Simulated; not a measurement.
# Ta2O8Y2, r2SCAN: a self-consistent calculation at fixed positions

Program: an electronic-structure code (development build), plane waves with its own PAW datasets. The cell is a known structure type with other elements put in, then strained and with its atoms displaced. It was generated, and needn't be a real material.

## Input

Lengths are in Å, energies in eV and positions fractional. Keys for the starting density, mixing and convergence are left out.

```yaml
crystal:
  lattice:
    - [5.449746, -0.029515, -0.133943]
    - [-0.030342, 5.637101, 0.059994]
    - [-0.740959, 0.059245, 5.140383]
  atoms:
    - { symbol: Ta, position: [0.255952, 0.312222, 0.991615] }
    - { symbol: Ta, position: [0.752119, 0.703328, 0.006527] }
    - { symbol: O, position: [0.498843, 0.429631, 0.268949] }
    - { symbol: O, position: [0.005775, 0.437179, 0.725153] }
    - { symbol: O, position: [0.502417, 0.561362, 0.722551] }
    - { symbol: O, position: [0.995452, 0.567407, 0.273765] }
    - { symbol: O, position: [0.090724, 0.088616, 0.253762] }
    - { symbol: O, position: [0.410294, 0.091666, 0.761011] }
    - { symbol: O, position: [0.898217, 0.916739, 0.757765] }
    - { symbol: O, position: [0.611701, 0.917707, 0.255425] }
    - { symbol: "Y", position: [0.266105, 0.765446, 0.499766] }
    - { symbol: "Y", position: [0.743011, 0.231814, 0.504542] }
kpoints:
  mp_grid: { grid: [4, 3, 4], shift: [0.0, 0.5, 0.5] }
magnetization:
  spin_polarized: false
scf:
  occupations: { method: fermi_dirac }
  lower_state_search: "off"
hamiltonian:
  pseudopotentials: { kind: paw }
  xc: r2scan
basis:
  ecutwfc: 500
```

## Result

- Free energy: -32172.3007 eV per cell, -2681.0251 eV per atom (its zero depends on the PAW datasets)
- Energy extrapolated to zero smearing: -32172.3007 eV per cell
- Valence electrons: 96
- k-points at the start of the run: 24
- Spin: not polarised

Electrons near each atom are the smooth valence density's integral over a sphere (radii in Å: Ta 1.40, O 0.95, Y 1.40). The spheres may overlap, only waves up to 11 Å⁻¹ are summed, and the values aren't ionic charges.

| Atom | Electrons |
|---|---|
| Ta 1 | 11.43 |
| Ta 2 | 11.40 |
| O 3 | 5.87 |
| O 4 | 5.84 |
| O 5 | 5.85 |
| O 6 | 5.83 |
| O 7 | 5.64 |
| O 8 | 5.68 |
| O 9 | 5.69 |
| O 10 | 5.69 |
| Y 11 | 9.21 |
| Y 12 | 9.22 |

Long-wave Fourier components of the smooth valence density, as the integral over the cell of the density times exp(-iG·r), in electrons:

| h k l | d, Å | Re | Im |
|---|---|---|---|
| 0 1 0 | 5.636 | -6.08 | -0.28 |
| 1 0 0 | 5.375 | -1.20 | 0.99 |
| 0 0 1 | 5.120 | 0.20 | 0.23 |
| 1 0 -1 | 4.061 | -0.34 | 0.55 |
| 1 -1 0 | 3.904 | 8.65 | 1.14 |
| 1 1 0 | 3.875 | -8.27 | 2.35 |
| 0 1 1 | 3.830 | -2.69 | -0.22 |
| 0 1 -1 | 3.750 | -4.39 | 0.36 |
| 1 0 1 | 3.432 | 1.48 | -0.68 |
| 1 -1 -1 | 3.330 | 25.0 | -0.19 |
| 1 1 -1 | 3.260 | -23.6 | 1.71 |
| 1 1 1 | 2.944 | -22.5 | 1.29 |
| 1 -1 1 | 2.919 | 22.1 | -0.95 |
| 0 2 0 | 2.818 | 1.08 | 0.53 |

This state isn't known to be the ground state.
